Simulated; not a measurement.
# Tl2Ga2Se4, r2SCAN: a self-consistent calculation at fixed positions

Program: an electronic-structure code (development build), plane waves with its own PAW datasets. The cell is strained, with displaced atoms. It was generated, and needn't be a real material.

## Input

Lengths are in Å, energies in eV and positions fractional. Keys for the starting density, mixing and convergence are left out.

```yaml
crystal:
  lattice:
    - [0.252821, -0.099443, 6.38356]
    - [4.18368, -4.078831, 3.412817]
    - [3.82771, 3.975681, -3.09554]
  atoms:
    - { symbol: Tl, position: [0.231969, 0.999758, 0.977363] }
    - { symbol: Tl, position: [0.754354, 0.980757, 0.990762] }
    - { symbol: Ga, position: [0.781837, 0.517057, 0.531215] }
    - { symbol: Ga, position: [0.232848, 0.50733, 0.518988] }
    - { symbol: Se, position: [0.647174, 0.544169, 0.83765] }
    - { symbol: Se, position: [0.162637, 0.196342, 0.526665] }
    - { symbol: Se, position: [0.298647, 0.54093, 0.159075] }
    - { symbol: Se, position: [0.852272, 0.763515, 0.528399] }
kpoints:
  mp_grid: { grid: [4, 3, 3], shift: [0.5, 0.0, 0.5] }
magnetization:
  spin_polarized: false
scf:
  occupations: { method: fermi_dirac, width: 0.0767 }
  lower_state_search: "off"
hamiltonian:
  pseudopotentials: { kind: paw }
  xc: r2scan
basis:
  ecutwfc: 500
```

## Result

- Free energy: -52412.3293 eV per cell, -6551.5412 eV per atom (its zero depends on the PAW datasets)
- Energy extrapolated to zero smearing: -52412.3293 eV per cell
- Valence electrons: 116
- k-points at the start of the run: 18
- Spin: not polarised

Electrons near each atom are the smooth valence density's integral over a sphere (radii in Å: Tl 1.40, Ga 1.40, Se 1.40). The spheres may overlap, only waves up to 11 Å⁻¹ are summed, and the values aren't ionic charges.

| Atom | Electrons |
|---|---|
| Tl 1 | 11.20 |
| Tl 2 | 11.22 |
| Ga 3 | 12.84 |
| Ga 4 | 12.33 |
| Se 5 | 15.08 |
| Se 6 | 15.22 |
| Se 7 | 14.97 |
| Se 8 | 15.77 |

Long-wave Fourier components of the smooth valence density, as its integral over the cell times exp(-iG·r), in electrons:

| h k l | d, Å | Re | Im |
|---|---|---|---|
| 0 1 0 | 5.705 | -23.3 | 11.2 |
| 0 0 1 | 5.570 | -14.3 | 10.6 |
| 1 1 0 | 5.181 | -10.6 | -2.21 |
| 1 1 -1 | 5.043 | 6.95 | 6.54 |
| 1 0 0 | 4.899 | 7.72 | -2.99 |
| 1 0 -1 | 4.799 | -3.27 | 0.00 |
| 0 1 1 | 3.995 | 18.6 | 1.73 |
| 0 1 -1 | 3.975 | 20.2 | 3.01 |
| 1 2 0 | 3.257 | -25.3 | -1.27 |
| 1 2 -1 | 3.216 | 24.5 | 2.82 |
| 2 1 -1 | 3.183 | 12.3 | 5.53 |
| 1 1 1 | 3.168 | 42.7 | -4.45 |
| 1 0 1 | 3.095 | -36.0 | -0.35 |
| 1 1 -2 | 3.074 | -39.2 | -4.04 |

This state isn't known to be the ground state.
